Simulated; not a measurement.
# Ti4P3, a composed functional: a self-consistent calculation at fixed positions

Program: an electronic-structure code (development build), plane waves with its own PAW datasets. The cell is a crystal's, with a point defect. It was generated, and needn't be a real material.

## Input

Lengths are in Å, energies in eV and positions fractional. Keys for the starting density, mixing and convergence are left out.

```yaml
crystal:
  lattice:
    - [3.501569, 0.065479, -0.007309]
    - [-1.694078, 3.059616, 0.129428]
    - [-0.024446, 0.485756, 11.516016]
  atoms:
    - { symbol: Ti, position: [0.331079, 0.677798, 0.126455] }
    - { symbol: Ti, position: [0.608421, 0.268411, 0.632423] }
    - { symbol: Ti, position: [0.32474, 0.652607, 0.390896] }
    - { symbol: Ti, position: [0.664825, 0.325869, 0.866696] }
    - { symbol: P, position: [0.998516, 0.998146, 0.004238] }
    - { symbol: P, position: [0.004429, 0.922379, 0.501001] }
    - { symbol: P, position: [0.315791, 0.632674, 0.750927] }
kpoints:
  mp_grid: { grid: [6, 6, 2], shift: [0.5, 0.5, 0.0] }
magnetization:
  spin_polarized: false
scf:
  occupations: { method: fermi_dirac, width: 0.0722 }
  lower_state_search: "off"
hamiltonian:
  pseudopotentials: { kind: paw }
  xc: { exchange: { b88: 0.33, slater: 0.67 }, correlation: pbe }
basis:
  ecutwfc: 420
```

## Result

- Free energy: -11996.5734 eV per cell, -1713.7962 eV per atom (its zero depends on the PAW datasets)
- Energy extrapolated to zero smearing: -11996.5186 eV per cell
- Valence electrons: 63
- k-points at the start of the run: 36
- Spin: not polarised

Electrons near each atom are the smooth valence density's integral over a sphere (radii in Å: Ti 1.40, P 1.39). The spheres may overlap, only waves up to 11 Å⁻¹ are summed, and the values aren't ionic charges.

| Atom | Electrons |
|---|---|
| Ti 1 | 10.77 |
| Ti 2 | 11.23 |
| Ti 3 | 10.93 |
| Ti 4 | 11.19 |
| P 5 | 4.77 |
| P 6 | 4.95 |
| P 7 | 4.99 |

Long-wave Fourier components of the smooth valence density, as its integral over the cell times exp(-iG·r), in electrons:

| h k l | d, Å | Re | Im |
|---|---|---|---|
| 0 0 1 | 11.487 | -0.87 | 6.15 |
| 0 0 2 | 5.743 | 3.61 | -0.41 |
| 0 0 3 | 3.829 | -2.37 | -6.24 |
| 1 0 0 | 3.094 | -13.5 | -3.73 |
| 0 1 0 | 3.083 | -9.44 | 0.99 |
| 0 1 1 | 3.041 | 16.9 | 0.12 |
| 1 0 1 | 3.014 | -13.6 | -1.45 |
| 1 -1 0 | 2.996 | -12.7 | 0.64 |
| 1 0 -1 | 2.961 | 16.1 | 4.89 |
| 1 -1 -1 | 2.932 | -15.5 | 1.53 |
| 0 1 -1 | 2.917 | -17.3 | -0.79 |
| 0 0 4 | 2.872 | -22.1 | 2.55 |
| 1 -1 1 | 2.867 | 15.2 | -1.28 |
| 0 1 2 | 2.815 | 3.53 | -1.28 |

This state isn't known to be the ground state.
